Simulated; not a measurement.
# S2Ir3Cs, PBEsol with spin-orbit coupling: a self-consistent calculation at fixed positions

Program: an electronic-structure code (development build), plane waves with its own PAW datasets. The cell is a known structure type with other elements put in, at an estimated volume. It was generated, and needn't be a real material.

## Input

Lengths are in Å, energies in eV and positions fractional. Keys for the starting density, mixing and convergence are left out.

```yaml
crystal:
  lattice:
    - [5.956766, 0.0, 0.0]
    - [-2.978383, 5.158715, 0.0]
    - [0.0, 0.0, 4.936311]
  atoms:
    - { symbol: S, position: [0.6667, 0.3333, 0.3121] }
    - { symbol: S, position: [0.3333, 0.6667, 0.6879] }
    - { symbol: Ir, position: [0.5, 0.0, 0.0], spin: 1, spin_axis: [0.0, 0.0, 1.0] }
    - { symbol: Ir, position: [0.0, 0.5, 0.0], spin: -1, spin_axis: [0.0, 0.0, 1.0] }
    - { symbol: Ir, position: [0.5, 0.5, 0.0], spin: 1, spin_axis: [0.0, 0.0, 1.0] }
    - { symbol: Cs, position: [0.0, 0.0, 0.5] }
kpoints:
  mp_grid: { grid: [4, 4, 4], shift: [0.0, 0.0, 0.0] }
magnetization:
  noncollinear: true
  spin_orbit: true
scf:
  occupations: { method: fermi_dirac, width: 0.0426 }
hamiltonian:
  pseudopotentials: { kind: paw_fr }
  xc: pbesol
basis:
  ecutwfc: 420
```

## Result

- Free energy: -42848.4278 eV per cell, -7141.4046 eV per atom (its zero depends on the PAW datasets)
- Energy extrapolated to zero smearing: -42848.4033 eV per cell
- Valence electrons: 72
- k-points at the start of the run: 36
- Spin: spinor wavefunctions
- Total spin moment of the cell: about (0.1, 0.1, 0.2) μB

Electrons near each atom are the smooth valence density's integral over a sphere (radii in Å: S 1.32, Ir 1.40, Cs 1.40). The spheres may overlap, only waves up to 11 Å⁻¹ are summed, and the values aren't ionic charges. The spin moments are the program's own, under a smooth weight round each atom that overlaps its neighbours', so an atom can show some of a neighbour's spin and they needn't add up to the total.

| Atom | Electrons | Spin moment (x, y, z), μB |
|---|---|---|
| S 1 | 5.58 | 0.00, 0.00, 0.01 |
| S 2 | 5.58 | 0.00, 0.00, 0.01 |
| Ir 3 | 15.80 | 0.03, 0.01, 0.06 |
| Ir 4 | 15.80 | 0.05, 0.03, 0.04 |
| Ir 5 | 15.80 | 0.03, 0.01, 0.07 |
| Cs 6 | 6.69 | 0.00, 0.00, 0.00 |

Long-wave Fourier components of the smooth valence density, as its integral over the cell times exp(-iG·r), in electrons:

| h k l | d, Å | Re | Im |
|---|---|---|---|
| 0 1 0 | 5.159 | -12.5 | 0.00 |
| 1 0 0 | 5.159 | -12.5 | 0.00 |
| 1 -1 0 | 5.159 | -12.5 | 0.00 |
| 0 0 1 | 4.936 | 32.1 | 0.00 |
| 0 1 1 | 3.567 | -19.3 | 0.00 |
| 0 1 -1 | 3.567 | -8.99 | 0.00 |
| 1 0 1 | 3.567 | -8.99 | 0.00 |
| 1 0 -1 | 3.567 | -19.3 | 0.00 |
| 1 -1 1 | 3.567 | -19.3 | 0.00 |
| 1 -1 -1 | 3.567 | -8.99 | 0.00 |
| 1 1 0 | 2.978 | -1.98 | 0.00 |
| 1 -2 0 | 2.978 | -1.98 | 0.00 |
| 2 -1 0 | 2.978 | -1.98 | 0.00 |
| 0 2 0 | 2.579 | 25.3 | 0.00 |

This state isn't known to be the ground state.
